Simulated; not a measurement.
# NdS2Rb, PBE: a self-consistent calculation at fixed positions

Program: an electronic-structure code (development build), plane waves with its own PAW datasets. The cell is a known structure type with other elements put in, then strained and with its atoms displaced. It was generated, and needn't be a real material.

## Input

Lengths are in Å, energies in eV and positions fractional. Keys for the starting density, mixing and convergence are left out.

```yaml
crystal:
  lattice:
    - [2.086005, 3.579965, -0.004026]
    - [-2.054289, 3.561654, 0.017477]
    - [-0.050156, -2.366243, 7.534024]
  atoms:
    - { symbol: Nd, position: [0.433609, 0.566579, 0.500799] }
    - { symbol: S, position: [0.208258, 0.303627, 0.721406] }
    - { symbol: S, position: [0.667745, 0.8575, 0.324176] }
    - { symbol: Rb, position: [0.986738, 0.008663, 0.974751] }
kpoints:
  mp_grid: { grid: [5, 5, 3], shift: [0.0, 0.5, 0.0] }
magnetization:
  spin_polarized: false
scf:
  occupations: { method: fermi_dirac }
  lower_state_search: "off"
hamiltonian:
  pseudopotentials: { kind: paw }
  xc: pbe
basis:
  ecutwfc: 420
```

## Result

- Free energy: -12407.7279 eV per cell, -3101.9320 eV per atom (its zero depends on the PAW datasets)
- Energy extrapolated to zero smearing: -12407.4114 eV per cell
- Valence electrons: 35
- k-points at the start of the run: 38
- Spin: not polarised

Electrons near each atom are the smooth valence density's integral over a sphere (radii in Å: Nd 1.40, S 1.32, Rb 1.40). The spheres may overlap, only waves up to 11 Å⁻¹ are summed, and the values aren't ionic charges.

| Atom | Electrons |
|---|---|
| Nd 1 | 11.53 |
| S 2 | 5.37 |
| S 3 | 5.41 |
| Rb 4 | 7.51 |

Long-wave Fourier components of the smooth valence density, as its integral over the cell times exp(-iG·r), in electrons:

| h k l | d, Å | Re | Im |
|---|---|---|---|
| 0 0 1 | 7.538 | -7.86 | 1.80 |
| 0 0 2 | 3.769 | 7.68 | 3.26 |
| 1 0 0 | 3.547 | -2.95 | -3.11 |
| 0 1 0 | 3.530 | -1.08 | 2.30 |
| 1 1 -1 | 3.525 | -0.86 | -0.61 |
| 1 0 -1 | 3.434 | 6.68 | -0.28 |
| 1 1 0 | 3.409 | 5.89 | 0.89 |
| 0 1 -1 | 3.392 | 5.58 | -1.75 |
| 0 1 1 | 3.032 | 14.1 | -5.26 |
| 1 0 1 | 3.024 | 15.4 | 4.97 |
| 1 1 -2 | 3.014 | 15.0 | -0.35 |
| 1 0 -2 | 2.824 | 0.82 | -1.28 |
| 1 1 1 | 2.808 | -0.63 | 0.28 |
| 0 1 -2 | 2.786 | 0.15 | 0.56 |

This state isn't known to be the ground state.
